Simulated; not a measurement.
# F6KYCs2, PBE: a self-consistent calculation at fixed positions

Program: an electronic-structure code (development build), plane waves with its own PAW datasets. The cell is strained, with displaced atoms. It was generated, and needn't be a real material.

## Input

Lengths are in Å, energies in eV and positions fractional. Keys for the starting density, mixing and convergence are left out.

```yaml
crystal:
  lattice:
    - [0.011176, 4.718359, 4.712235]
    - [4.737332, -0.017515, 4.740925]
    - [4.719112, 4.72883, 0.000705]
  atoms:
    - { symbol: F, position: [0.760333, 0.266524, 0.191442] }
    - { symbol: F, position: [0.231296, 0.743394, 0.255237] }
    - { symbol: F, position: [0.225944, 0.752971, 0.763947] }
    - { symbol: F, position: [0.753935, 0.238303, 0.773994] }
    - { symbol: F, position: [0.243979, 0.179284, 0.788213] }
    - { symbol: F, position: [0.807033, 0.758776, 0.186803] }
    - { symbol: K, position: [0.483401, 0.507373, 0.460555] }
    - { symbol: "Y", position: [0.001045, 0.98908, 0.997379] }
    - { symbol: Cs, position: [0.230763, 0.221229, 0.258628] }
    - { symbol: Cs, position: [0.747232, 0.776861, 0.783758] }
kpoints:
  mp_grid: { grid: [4, 4, 4], shift: [0.5, 0.0, 0.0] }
magnetization:
  spin_polarized: false
scf:
  occupations: { method: fermi_dirac }
  lower_state_search: "off"
hamiltonian:
  pseudopotentials: { kind: paw }
  xc: pbe
basis:
  ecutwfc: 420
```

## Result

- Free energy: -21594.0104 eV per cell, -2159.4010 eV per atom (its zero depends on the PAW datasets)
- Energy extrapolated to zero smearing: -21594.0104 eV per cell
- Valence electrons: 80
- k-points at the start of the run: 32
- Spin: not polarised

Electrons near each atom are the smooth valence density's integral over a sphere (radii in Å: F 0.96, K 1.40, Y 1.40, Cs 1.40). The spheres may overlap, only waves up to 11 Å⁻¹ are summed, and the values aren't ionic charges.

| Atom | Electrons |
|---|---|
| F 1 | 6.70 |
| F 2 | 6.72 |
| F 3 | 6.70 |
| F 4 | 6.69 |
| F 5 | 6.73 |
| F 6 | 6.75 |
| K 7 | 7.99 |
| Y 8 | 9.19 |
| Cs 9 | 6.69 |
| Cs 10 | 6.70 |

Long-wave Fourier components of the smooth valence density, as its integral over the cell times exp(-iG·r), in electrons:

| h k l | d, Å | Re | Im |
|---|---|---|---|
| 0 1 0 | 5.483 | 5.95 | 1.59 |
| 1 1 1 | 5.456 | 1.80 | -0.98 |
| 0 0 1 | 5.455 | 10.1 | -1.02 |
| 1 0 0 | 5.439 | 6.58 | -1.05 |
| 1 0 1 | 4.732 | 15.8 | 5.02 |
| 1 1 0 | 4.726 | 17.8 | 0.76 |
| 0 1 1 | 4.723 | 16.4 | 5.42 |
| 0 1 -1 | 3.354 | 8.21 | -5.47 |
| 1 2 1 | 3.351 | 7.28 | -1.25 |
| 1 -1 0 | 3.345 | 6.28 | -4.35 |
| 1 1 2 | 3.340 | 6.23 | 2.40 |
| 2 1 1 | 3.334 | 6.77 | 4.49 |
| 1 0 -1 | 3.330 | 9.23 | 5.64 |
| 1 -1 1 | 2.860 | 0.79 | -3.46 |

This state isn't known to be the ground state.
